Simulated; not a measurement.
# F, a composed functional: a self-consistent calculation at fixed positions

Program: an electronic-structure code (development build), plane waves with its own PAW datasets. The system is an isolated atom, molecule or cluster in a periodic box.

## Input

Lengths are in Å, energies in eV and positions fractional. Keys for the starting density, mixing and convergence are left out.

```yaml
crystal:
  lattice:
    - [8.666504, 0.0, 0.0]
    - [0.0, 8.666504, 0.0]
    - [0.0, 0.0, 8.666504]
  atoms:
    - { symbol: F, position: [0.5, 0.5, 0.5], spin: 1.0 }
kpoints:
  mp_grid: { grid: [1, 1, 1], shift: [0, 0, 0] }
magnetization:
  spin_polarized: true
scf:
  occupations: { method: fermi_dirac, width: 0.0321 }
hamiltonian:
  pseudopotentials: { kind: paw }
  xc:
    exchange: hjs_pbesol
    correlation: pbesol
    exx: { coeff: 0.312, omega: 0.187 }
basis:
  ecutwfc: 420
```

## Result

- Free energy: -799.4343 eV per cell, -799.4343 eV per atom (its zero depends on the PAW datasets)
- Energy extrapolated to zero smearing: -799.4343 eV per cell
- Valence electrons: 7
- k-points at the start of the run: 1
- Spin: collinear
- Total spin moment of the cell: about 1.0 μB

Electrons near each atom are the smooth valence density's integral over a sphere (radii in Å: F 0.96). The spheres may overlap, only waves up to 11 Å⁻¹ are summed, and the values aren't ionic charges. The spin moments are the program's own, from other spheres that don't overlap.

| Atom | Electrons | Spin moment, μB |
|---|---|---|
| F 1 | 6.27 | 1.00 |

Long-wave Fourier components of the smooth valence density, as its integral over the cell times exp(-iG·r), in electrons:

| h k l | d, Å | Re | Im |
|---|---|---|---|
| 0 0 1 | 8.666 | -6.74 | 0.00 |
| 0 1 0 | 8.666 | -6.74 | 0.00 |
| 1 0 0 | 8.666 | -6.78 | 0.00 |
| 0 1 1 | 6.128 | 6.49 | 0.00 |
| 0 1 -1 | 6.128 | 6.49 | 0.00 |
| 1 0 1 | 6.128 | 6.52 | 0.00 |
| 1 0 -1 | 6.128 | 6.54 | 0.00 |
| 1 1 0 | 6.128 | 6.54 | 0.00 |
| 1 -1 0 | 6.128 | 6.52 | 0.00 |
| 1 1 1 | 5.004 | -6.29 | 0.00 |
| 1 1 -1 | 5.004 | -6.31 | 0.00 |
| 1 -1 1 | 5.004 | -6.27 | 0.00 |
| 1 -1 -1 | 5.004 | -6.29 | 0.00 |
| 0 0 2 | 4.333 | 6.03 | 0.00 |

This state isn't known to be the ground state.
